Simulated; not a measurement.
# Pb2Ti2O6, PBE: a self-consistent calculation at fixed positions

Program: an electronic-structure code (development build), plane waves with its own PAW datasets. The cell matches entry 2107527 of the Crystallography Open Database, at 1.026 times its volume per atom.

## Input

Lengths are in Å, energies in eV and positions fractional. Keys for the starting density, mixing and convergence are left out.

```yaml
crystal:
  lattice:
    - [3.98156306, 3.98156306, 0.0]
    - [3.98156306, -3.98156306, 0.0]
    - [0.0, 0.0, 4.06114591]
  atoms:
    - { symbol: Pb, position: [0.0, 0.0, 0.0] }
    - { symbol: Pb, position: [0.5, 0.5, 0.0] }
    - { symbol: Ti, position: [0.0, 0.5, 0.523] }
    - { symbol: Ti, position: [0.5, 0.0, 0.523] }
    - { symbol: O, position: [0.0, 0.5, 0.066] }
    - { symbol: O, position: [0.5, 0.0, 0.066] }
    - { symbol: O, position: [0.25, 0.25, 0.567] }
    - { symbol: O, position: [0.75, 0.75, 0.567] }
    - { symbol: O, position: [0.25, 0.75, 0.567] }
    - { symbol: O, position: [0.75, 0.25, 0.567] }
kpoints:
  mp_grid: { grid: [3, 3, 5], shift: [0.5, 0.5, 0.0] }
magnetization:
  spin_polarized: false
scf:
  occupations: { method: fermi_dirac }
hamiltonian:
  pseudopotentials: { kind: paw }
  xc: pbe
basis:
  ecutwfc: 420
```

## Result

- Free energy: -32224.7909 eV per cell, -3222.4791 eV per atom (its zero depends on the PAW datasets)
- Energy extrapolated to zero smearing: -32224.7909 eV per cell
- Valence electrons: 88
- k-points at the start of the run: 9
- Spin: not polarised

Electrons near each atom are the smooth valence density's integral over a sphere (radii in Å: Pb 1.40, Ti 1.40, O 0.95). The spheres may overlap, only waves up to 11 Å⁻¹ are summed, and the values aren't ionic charges.

| Atom | Electrons |
|---|---|
| Pb 1 | 11.76 |
| Pb 2 | 11.76 |
| Ti 3 | 11.74 |
| Ti 4 | 11.74 |
| O 5 | 5.67 |
| O 6 | 5.67 |
| O 7 | 5.67 |
| O 8 | 5.67 |
| O 9 | 5.67 |
| O 10 | 5.67 |

Long-wave Fourier components of the smooth valence density, as its integral over the cell times exp(-iG·r), in electrons:

| h k l | d, Å | Re | Im |
|---|---|---|---|
| 0 0 1 | 4.061 | -7.64 | 6.71 |
| 1 1 0 | 3.982 | -8.71 | 0.00 |
| 1 -1 0 | 3.982 | -8.71 | 0.00 |
| 1 1 1 | 2.843 | 19.7 | 1.54 |
| 1 1 -1 | 2.843 | 19.7 | -1.54 |
| 1 -1 1 | 2.843 | 19.7 | 1.54 |
| 1 -1 -1 | 2.843 | 19.7 | -1.54 |
| 0 2 0 | 2.815 | 18.9 | 0.00 |
| 2 0 0 | 2.815 | 18.9 | 0.00 |
| 0 2 1 | 2.314 | 19.5 | -7.29 |
| 0 2 -1 | 2.314 | 19.5 | 7.29 |
| 2 0 1 | 2.314 | 19.5 | -7.29 |
| 2 0 -1 | 2.314 | 19.5 | 7.29 |
| 0 0 2 | 2.031 | 30.5 | -16.6 |

This state isn't known to be the ground state.
